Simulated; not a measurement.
# S2CeNa, r2SCAN with spin-orbit coupling: a self-consistent calculation at fixed positions

Program: an electronic-structure code (development build), plane waves with its own PAW datasets. The cell is a known structure type with other elements put in, then strained and with its atoms displaced. It was generated, and needn't be a real material.

## Input

Lengths are in Å, energies in eV and positions fractional. Keys for the starting density, mixing and convergence are left out.

```yaml
crystal:
  lattice:
    - [4.174582, -0.008221, 0.006173]
    - [-2.09441, 3.537735, -0.012951]
    - [-2.079138, 1.162565, 6.757422]
  atoms:
    - { symbol: S, position: [0.302797, 0.786399, 0.735187] }
    - { symbol: S, position: [0.847683, 0.392491, 0.214238] }
    - { symbol: Ce, position: [0.06438, 0.087496, 0.042583] }
    - { symbol: Na, position: [0.465979, 0.515808, 0.462646] }
kpoints:
  mp_grid: { grid: [5, 5, 3], shift: [0.5, 0.5, 0.5] }
magnetization:
  noncollinear: true
  spin_orbit: true
scf:
  occupations: { method: fermi_dirac }
hamiltonian:
  pseudopotentials: { kind: paw_fr }
  xc: r2scan
basis:
  ecutwfc: 500
```

## Result

- Free energy: -9881.2582 eV per cell, -2470.3146 eV per atom (its zero depends on the PAW datasets)
- Energy extrapolated to zero smearing: -9881.1452 eV per cell
- Valence electrons: 33
- k-points at the start of the run: 38
- Spin: spinor wavefunctions, with every site's spin moment under 0.01 μB

Electrons near each atom are the smooth valence density's integral over a sphere (radii in Å: S 1.32, Ce 1.40, Na 1.40). The spheres may overlap, only waves up to 11 Å⁻¹ are summed, and the values aren't ionic charges.

| Atom | Electrons |
|---|---|
| S 1 | 5.23 |
| S 2 | 5.59 |
| Ce 3 | 9.34 |
| Na 4 | 8.28 |

Long-wave Fourier components of the smooth valence density, as its integral over the cell times exp(-iG·r), in electrons:

| h k l | d, Å | Re | Im |
|---|---|---|---|
| 0 0 1 | 6.764 | 1.88 | -4.17 |
| 1 -1 -1 | 3.542 | -0.90 | 1.70 |
| 1 0 0 | 3.533 | -0.70 | -4.20 |
| 0 1 0 | 3.485 | -4.09 | -1.08 |
| 1 -1 0 | 3.399 | 5.68 | 2.41 |
| 1 0 -1 | 3.383 | 7.27 | 2.90 |
| 0 0 2 | 3.382 | 4.79 | -1.77 |
| 0 1 1 | 3.331 | 4.88 | -0.54 |
| 1 0 1 | 2.929 | 14.2 | -1.55 |
| 1 -1 -2 | 2.929 | 14.9 | 0.60 |
| 0 1 -1 | 2.907 | 13.8 | -6.41 |
| 1 -1 1 | 2.701 | -2.81 | -4.00 |
| 1 0 -2 | 2.688 | -3.35 | 2.95 |
| 0 1 2 | 2.658 | -3.42 | -5.70 |

A later search on this cell and these settings reached a state 76 meV per atom lower, so the state above isn't the ground state. An open f shell has many self-consistent states, and a run often ends in a higher one.
